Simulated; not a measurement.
# Pd2Ga2, a composed functional: a self-consistent calculation at fixed positions

Program: an electronic-structure code (development build), plane waves with its own PAW datasets. The cell is a crystal's, with a point defect. It was generated, and needn't be a real material.

## Input

Lengths are in Å, energies in eV and positions fractional. Keys for the starting density, mixing and convergence are left out.

```yaml
crystal:
  lattice:
    - [-0.034551, 4.354792, 0.026796]
    - [4.308766, -0.034551, -0.024633]
    - [2.166289, 2.128378, -5.047857]
  atoms:
    - { symbol: Pd, position: [0.719933, 0.315619, 0.476785], spin: 1.0 }
    - { symbol: Pd, position: [0.177642, 0.745305, 0.521609], spin: 1.0 }
    - { symbol: Ga, position: [0.374371, 0.348685, 0.259124] }
    - { symbol: Ga, position: [0.654624, 0.585096, 0.756063] }
kpoints:
  mp_grid: { grid: [3, 3, 2], shift: [0, 0, 0] }
magnetization:
  spin_polarized: true
scf:
  occupations: { method: fermi_dirac }
hamiltonian:
  pseudopotentials: { kind: paw }
  xc:
    exchange: pbe
    correlation: pbe
    exx: { coeff: 0.135, omega: 0.331 }
basis:
  ecutwfc: 420
```

## Result

The hybrid ran on the mesh above. Its free energy and density were then corrected to a 5×5×4 mesh, by adding the change that a PBE run showed between the two meshes.

- Free energy: -21514.5612 eV per cell, -5378.6403 eV per atom (its zero depends on the PAW datasets)
- Valence electrons: 62
- k-points at the start of the run: 10
- Spin: collinear, with every site's spin moment under 0.01 μB

Electrons near each atom are the smooth valence density's integral over a sphere (radii in Å: Pd 1.40, Ga 1.40). The spheres may overlap, only waves up to 11 Å⁻¹ are summed, and the values aren't ionic charges.

| Atom | Electrons |
|---|---|
| Pd 1 | 17.39 |
| Pd 2 | 17.47 |
| Ga 3 | 12.23 |
| Ga 4 | 12.45 |

Long-wave Fourier components of the smooth valence density, as the integral over the cell of the density times exp(-iG·r), in electrons:

| h k l | d, Å | Re | Im |
|---|---|---|---|
| 0 0 1 | 5.048 | -30.5 | -0.14 |
| 1 0 0 | 4.016 | -9.53 | 2.39 |
| 1 0 1 | 3.980 | -15.4 | 2.25 |
| 0 1 1 | 3.979 | -11.4 | -2.62 |
| 0 1 0 | 3.946 | -20.8 | -1.96 |
| 1 -1 0 | 3.087 | -3.15 | -17.2 |
| 1 1 1 | 3.038 | -4.53 | -1.89 |
| 1 0 -1 | 2.679 | 7.70 | -2.40 |
| 0 1 2 | 2.667 | 13.8 | 1.21 |
| 1 -1 -1 | 2.654 | 15.8 | 10.9 |
| 1 0 2 | 2.647 | 7.87 | -3.07 |
| 0 1 -1 | 2.638 | 18.3 | 1.48 |
| 1 -1 1 | 2.614 | 19.5 | 9.27 |
| 1 1 0 | 2.604 | 18.2 | 2.45 |

This state isn't known to be the ground state.
